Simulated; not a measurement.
# B8Cr4H2, r2SCAN: a self-consistent calculation at fixed positions

Program: an electronic-structure code (development build), plane waves with its own PAW datasets. The cell is a known structure type with other elements put in, then strained and with its atoms displaced. It was generated, and needn't be a real material.

## Input

Lengths are in Å, energies in eV and positions fractional. Keys for the starting density, mixing and convergence are left out.

```yaml
crystal:
  lattice:
    - [-0.016335, 3.939097, 3.952319]
    - [3.922847, 0.014885, 3.921099]
    - [3.917177, 3.902208, 0.020554]
  atoms:
    - { symbol: B, position: [0.380367, 0.360132, 0.37849] }
    - { symbol: B, position: [0.371578, 0.881439, 0.872268] }
    - { symbol: B, position: [0.372018, 0.370204, 0.889132] }
    - { symbol: B, position: [0.874578, 0.379391, 0.87836] }
    - { symbol: B, position: [0.866302, 0.381873, 0.376471] }
    - { symbol: B, position: [0.866667, 0.888563, 0.875849] }
    - { symbol: B, position: [0.367603, 0.885187, 0.377846] }
    - { symbol: B, position: [0.87682, 0.870153, 0.379808] }
    - { symbol: Cr, position: [0.624395, 0.63299, 0.62398] }
    - { symbol: Cr, position: [0.121617, 0.651475, 0.61813] }
    - { symbol: Cr, position: [0.622413, 0.627381, 0.116096] }
    - { symbol: Cr, position: [0.627718, 0.125319, 0.63044] }
    - { symbol: H, position: [0.012806, 0.99809, 0.003267] }
    - { symbol: H, position: [0.249306, 0.253857, 0.241152] }
kpoints:
  mp_grid: { grid: [4, 4, 4], shift: [0.0, 0.0, 0.5] }
magnetization:
  spin_polarized: false
scf:
  occupations: { method: fermi_dirac, width: 0.0346 }
  lower_state_search: "off"
hamiltonian:
  pseudopotentials: { kind: paw }
  xc: r2scan
basis:
  ecutwfc: 500
```

## Result

- Free energy: -14800.0257 eV per cell, -1057.1447 eV per atom (its zero depends on the PAW datasets)
- Energy extrapolated to zero smearing: -14800.0079 eV per cell
- Valence electrons: 82
- k-points at the start of the run: 32
- Spin: not polarised

Electrons near each atom are the smooth valence density's integral over a sphere (radii in Å: B 1.15, Cr 1.40, H 0.66). The spheres may overlap, only waves up to 11 Å⁻¹ are summed, and the values aren't ionic charges.

| Atom | Electrons |
|---|---|
| B 1 | 2.79 |
| B 2 | 2.97 |
| B 3 | 2.82 |
| B 4 | 2.90 |
| B 5 | 2.92 |
| B 6 | 2.98 |
| B 7 | 2.96 |
| B 8 | 3.01 |
| Cr 9 | 14.88 |
| Cr 10 | 14.82 |
| Cr 11 | 14.85 |
| Cr 12 | 14.96 |
| H 13 | 0.67 |
| H 14 | 0.69 |

Long-wave Fourier components of the smooth valence density, as its integral over the cell times exp(-iG·r), in electrons:

| h k l | d, Å | Re | Im |
|---|---|---|---|
| 1 0 0 | 4.562 | -15.7 | 15.9 |
| 1 1 1 | 4.537 | -16.1 | -15.2 |
| 0 1 0 | 4.514 | -13.4 | 17.2 |
| 0 0 1 | 4.505 | -15.3 | 16.0 |
| 0 1 1 | 3.928 | -2.08 | 0.05 |
| 1 1 0 | 3.926 | 1.09 | -0.15 |
| 1 0 1 | 3.913 | -2.04 | -0.18 |
| 2 1 1 | 2.790 | 0.95 | 0.82 |
| 1 0 -1 | 2.781 | 0.98 | 0.55 |
| 1 -1 0 | 2.780 | 1.06 | -1.29 |
| 1 2 1 | 2.773 | 0.66 | -0.60 |
| 1 1 2 | 2.764 | 0.98 | -1.97 |
| 0 1 -1 | 2.753 | 0.73 | -2.31 |
| 2 1 0 | 2.378 | 12.2 | 10.8 |

This state isn't known to be the ground state.
